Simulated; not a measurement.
# Ag2Si2Sr, a composed functional: a self-consistent calculation at fixed positions

Program: an electronic-structure code (development build), plane waves with its own PAW datasets. The cell is a known structure type with other elements put in, at an estimated volume. It was generated, and needn't be a real material.

## Input

Lengths are in Å, energies in eV and positions fractional. Keys for the starting density, mixing and convergence are left out.

```yaml
crystal:
  lattice:
    - [0.0, 4.41976, 0.0]
    - [4.41976, 0.0, 0.0]
    - [2.20988, 2.20988, -5.26162]
  atoms:
    - { symbol: Ag, position: [0.75, 0.25, 0.5] }
    - { symbol: Ag, position: [0.25, 0.75, 0.5] }
    - { symbol: Si, position: [0.379, 0.379, 0.242] }
    - { symbol: Si, position: [0.621, 0.621, 0.758] }
    - { symbol: Sr, position: [0.0, 0.0, 0.0] }
kpoints:
  mp_grid: { grid: [5, 5, 4], shift: [0.5, 0.5, 0.5] }
magnetization:
  spin_polarized: false
scf:
  occupations: { method: gaussian, width: 0.1787 }
  lower_state_search: "off"
hamiltonian:
  pseudopotentials: { kind: paw }
  xc: { exchange: r2scan, correlation: pbe }
basis:
  ecutwfc: 500
```

## Result

- Free energy: -20041.3278 eV per cell, -4008.2656 eV per atom (its zero depends on the PAW datasets)
- Energy extrapolated to zero smearing: -20041.3138 eV per cell
- Valence electrons: 56
- k-points at the start of the run: 30
- Spin: not polarised

Electrons near each atom are the smooth valence density's integral over a sphere (radii in Å: Ag 1.40, Si 1.40, Sr 1.40). The spheres may overlap, only waves up to 11 Å⁻¹ are summed, and the values aren't ionic charges.

| Atom | Electrons |
|---|---|
| Ag 1 | 18.22 |
| Ag 2 | 18.22 |
| Si 3 | 3.33 |
| Si 4 | 3.33 |
| Sr 5 | 8.04 |

Long-wave Fourier components of the smooth valence density, as its integral over the cell times exp(-iG·r), in electrons:

| h k l | d, Å | Re | Im |
|---|---|---|---|
| 0 0 1 | 5.262 | -25.2 | 0.00 |
| 0 1 0 | 4.075 | 3.26 | 0.00 |
| 0 1 1 | 4.075 | 3.25 | 0.00 |
| 1 0 0 | 4.075 | 3.26 | 0.00 |
| 1 0 1 | 4.075 | 3.25 | 0.00 |
| 1 1 1 | 3.125 | -18.8 | 0.00 |
| 1 -1 0 | 3.125 | -18.9 | 0.00 |
| 0 1 2 | 2.748 | 5.13 | 0.00 |
| 0 1 -1 | 2.748 | 5.12 | 0.00 |
| 1 0 2 | 2.748 | 5.13 | 0.00 |
| 1 0 -1 | 2.748 | 5.12 | 0.00 |
| 1 1 0 | 2.687 | 27.2 | 0.00 |
| 1 1 2 | 2.687 | 27.2 | 0.00 |
| 1 -1 1 | 2.687 | 27.2 | 0.00 |

This state isn't known to be the ground state.
